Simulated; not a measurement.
# AgSc, a composed functional: a self-consistent calculation at fixed positions

Program: an electronic-structure code (development build), plane waves with its own PAW datasets. The cell is a known structure type with other elements put in, at an estimated volume. It was generated, and needn't be a real material.

## Input

Lengths are in Å, energies in eV and positions fractional. Keys for the starting density, mixing and convergence are left out.

```yaml
crystal:
  lattice:
    - [0.0, 2.603134, 2.603134]
    - [2.603134, 0.0, 2.603134]
    - [2.603134, 2.603134, 0.0]
  atoms:
    - { symbol: Ag, position: [0.5, 0.5, 0.5] }
    - { symbol: Sc, position: [0.0, 0.0, 0.0] }
kpoints:
  mp_grid: { grid: [4, 4, 4], shift: [0, 0, 0] }
magnetization:
  spin_polarized: false
scf:
  occupations: { method: fermi_dirac }
hamiltonian:
  pseudopotentials: { kind: paw }
  xc:
    exchange: hjs_pbesol
    correlation: pbesol
    exx: { coeff: 0.275, omega: 0.259 }
basis:
  ecutwfc: 420
```

## Result

The hybrid ran on the mesh above. Its free energy and density were then corrected to a 6×6×6 mesh, by adding the change that a PBEsol run showed between the two meshes.

- Free energy: -9664.8430 eV per cell, -4832.4215 eV per atom (its zero depends on the PAW datasets)
- Valence electrons: 30
- k-points at the start of the run: 8
- Spin: not polarised

Electrons near each atom are the smooth valence density's integral over a sphere (radii in Å: Ag 1.40, Sc 1.40). The spheres may overlap, only waves up to 11 Å⁻¹ are summed, and the values aren't ionic charges.

| Atom | Electrons |
|---|---|
| Ag 1 | 18.52 |
| Sc 2 | 9.73 |

Long-wave Fourier components of the smooth valence density, as the integral over the cell of the density times exp(-iG·r), in electrons:

| h k l | d, Å | Re | Im |
|---|---|---|---|
| 0 0 1 | 3.006 | -6.37 | 0.00 |
| 0 1 0 | 3.006 | -6.37 | 0.00 |
| 1 0 0 | 3.006 | -6.37 | 0.00 |
| 1 1 1 | 3.006 | -6.37 | 0.00 |
| 0 1 1 | 2.603 | 16.6 | 0.00 |
| 1 0 1 | 2.603 | 16.6 | 0.00 |
| 1 1 0 | 2.603 | 16.6 | 0.00 |
| 0 1 -1 | 1.841 | 11.0 | 0.00 |
| 1 0 -1 | 1.841 | 11.0 | 0.00 |
| 1 1 2 | 1.841 | 11.0 | 0.00 |
| 1 2 1 | 1.841 | 11.0 | 0.00 |
| 1 -1 0 | 1.841 | 11.0 | 0.00 |
| 2 1 1 | 1.841 | 11.0 | 0.00 |
| 0 1 2 | 1.570 | -2.83 | 0.00 |

This state isn't known to be the ground state.
